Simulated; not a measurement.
# BaMg2Li2Sn2, r2SCAN: a self-consistent calculation at fixed positions

Program: an electronic-structure code (development build), plane waves with its own PAW datasets. The cell is a known structure type with other elements put in, then strained and with its atoms displaced. It was generated, and needn't be a real material.

## Input

Lengths are in Å, energies in eV and positions fractional. Keys for the starting density, mixing and convergence are left out.

```yaml
crystal:
  lattice:
    - [2.381036, 4.124895, -1.2e-05]
    - [-2.381704, 4.125281, -0.000186]
    - [-2.381151, 1.375002, 9.033709]
  atoms:
    - { symbol: Ba, position: [0.000593, 0.036039, 0.997111] }
    - { symbol: Mg, position: [0.887459, 0.234223, 0.601214] }
    - { symbol: Mg, position: [0.132188, 0.727545, 0.407422] }
    - { symbol: Li, position: [0.430862, 0.132901, 0.302105] }
    - { symbol: Li, position: [0.606925, 0.829093, 0.730795] }
    - { symbol: Sn, position: [0.714901, 0.516425, 0.282433] }
    - { symbol: Sn, position: [0.263724, 0.543668, 0.729962] }
kpoints:
  mp_grid: { grid: [5, 5, 2], shift: [0.0, 0.5, 0.0] }
magnetization:
  spin_polarized: false
scf:
  occupations: { method: cold, width: 0.1067 }
  lower_state_search: "off"
hamiltonian:
  pseudopotentials: { kind: paw }
  xc: r2scan
basis:
  ecutwfc: 500
```

## Result

- Free energy: -22308.2246 eV per cell, -3186.8892 eV per atom (its zero depends on the PAW datasets)
- Energy extrapolated to zero smearing: -22308.2240 eV per cell
- Valence electrons: 64
- k-points at the start of the run: 26
- Spin: not polarised

Electrons near each atom are the smooth valence density's integral over a sphere (radii in Å: Ba 1.40, Mg 1.40, Li 1.40, Sn 1.40). The spheres may overlap, only waves up to 11 Å⁻¹ are summed, and the values aren't ionic charges.

| Atom | Electrons |
|---|---|
| Ba 1 | 7.35 |
| Mg 2 | 8.92 |
| Mg 3 | 8.92 |
| Li 4 | 2.76 |
| Li 5 | 2.77 |
| Sn 6 | 12.42 |
| Sn 7 | 12.45 |

Long-wave Fourier components of the smooth valence density, as its integral over the cell times exp(-iG·r), in electrons:

| h k l | d, Å | Re | Im |
|---|---|---|---|
| 0 0 1 | 9.034 | -12.4 | 0.87 |
| 0 0 2 | 4.517 | -13.2 | 2.36 |
| 1 1 0 | 4.078 | 16.9 | -1.18 |
| 0 1 1 | 4.078 | 12.2 | -0.69 |
| 1 0 0 | 4.077 | 9.96 | -0.50 |
| 0 1 0 | 3.946 | -12.7 | 2.91 |
| 1 1 1 | 3.946 | -14.6 | 1.85 |
| 1 0 -1 | 3.946 | -14.1 | -2.11 |
| 1 1 -1 | 3.523 | 6.01 | -3.84 |
| 0 1 2 | 3.523 | 6.92 | -6.51 |
| 1 0 1 | 3.523 | 6.98 | 2.21 |
| 0 1 -1 | 3.283 | 2.60 | -2.26 |
| 1 1 2 | 3.283 | 1.27 | -1.63 |
| 1 0 -2 | 3.282 | 8.19 | 1.26 |

This state isn't known to be the ground state.
